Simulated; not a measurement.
# I2F6NaMo, PBEsol: a self-consistent calculation at fixed positions

Program: an electronic-structure code (development build), plane waves with its own PAW datasets. The cell is a known structure type with other elements put in, at an estimated volume. It was generated, and needn't be a real material.

## Input

Lengths are in Å, energies in eV and positions fractional. Keys for the starting density, mixing and convergence are left out.

```yaml
crystal:
  lattice:
    - [0.0, 4.537668, 4.537668]
    - [4.537668, 0.0, 4.537668]
    - [4.537668, 4.537668, 0.0]
  atoms:
    - { symbol: I, position: [0.25, 0.25, 0.25] }
    - { symbol: I, position: [0.75, 0.75, 0.75] }
    - { symbol: F, position: [0.765, 0.235, 0.235] }
    - { symbol: F, position: [0.235, 0.765, 0.235] }
    - { symbol: F, position: [0.235, 0.765, 0.765] }
    - { symbol: F, position: [0.765, 0.235, 0.765] }
    - { symbol: F, position: [0.235, 0.235, 0.765] }
    - { symbol: F, position: [0.765, 0.765, 0.235] }
    - { symbol: Na, position: [0.5, 0.5, 0.5] }
    - { symbol: Mo, position: [0.0, 0.0, 0.0] }
kpoints:
  mp_grid: { grid: [4, 4, 4], shift: [0.0, 0.0, 0.0] }
magnetization:
  spin_polarized: true
  magnetic_field: -2.15
scf:
  occupations: { method: fermi_dirac }
hamiltonian:
  pseudopotentials: { kind: paw }
  xc: pbesol
total_charge: -1
basis:
  ecutwfc: 420
```

## Result

- Free energy: -26034.5992 eV per cell, -2603.4599 eV per atom (its zero depends on the PAW datasets)
- Energy extrapolated to zero smearing: -26034.4285 eV per cell
- Valence electrons: 100
- k-points at the start of the run: 8
- Spin: collinear
- Total spin moment of the cell: about -0.1 μB

Electrons near each atom are the smooth valence density's integral over a sphere (radii in Å: I 1.40, F 0.96, Na 1.40, Mo 1.40). The spheres may overlap, only waves up to 11 Å⁻¹ are summed, and the values aren't ionic charges. The spin moments are the program's own, from other spheres that don't overlap.

| Atom | Electrons | Spin moment, μB |
|---|---|---|
| I 1 | 14.98 | 0.67 |
| I 2 | 14.98 | 0.67 |
| F 3 | 6.63 | 0.04 |
| F 4 | 6.63 | 0.04 |
| F 5 | 6.63 | 0.04 |
| F 6 | 6.63 | 0.04 |
| F 7 | 6.63 | 0.04 |
| F 8 | 6.63 | 0.04 |
| Na 9 | 8.25 | 0.00 |
| Mo 10 | 12.25 | -1.32 |

Long-wave Fourier components of the smooth valence density, as its integral over the cell times exp(-iG·r), in electrons:

| h k l | d, Å | Re | Im |
|---|---|---|---|
| 0 0 1 | 5.240 | 6.74 | 0.00 |
| 0 1 0 | 5.240 | 6.74 | 0.00 |
| 1 0 0 | 5.240 | 6.74 | 0.00 |
| 1 1 1 | 5.240 | 6.74 | 0.00 |
| 0 1 1 | 4.538 | 4.14 | 0.00 |
| 1 0 1 | 4.538 | 4.14 | 0.00 |
| 1 1 0 | 4.538 | 4.14 | 0.00 |
| 0 1 -1 | 3.209 | 25.2 | 0.00 |
| 1 0 -1 | 3.209 | 25.2 | 0.00 |
| 1 1 2 | 3.209 | 25.2 | 0.00 |
| 1 -1 0 | 3.209 | 25.2 | 0.00 |
| 1 2 1 | 3.209 | 25.2 | 0.00 |
| 2 1 1 | 3.209 | 25.2 | 0.00 |
| 0 1 2 | 2.736 | -0.50 | 0.00 |

This state isn't known to be the ground state.
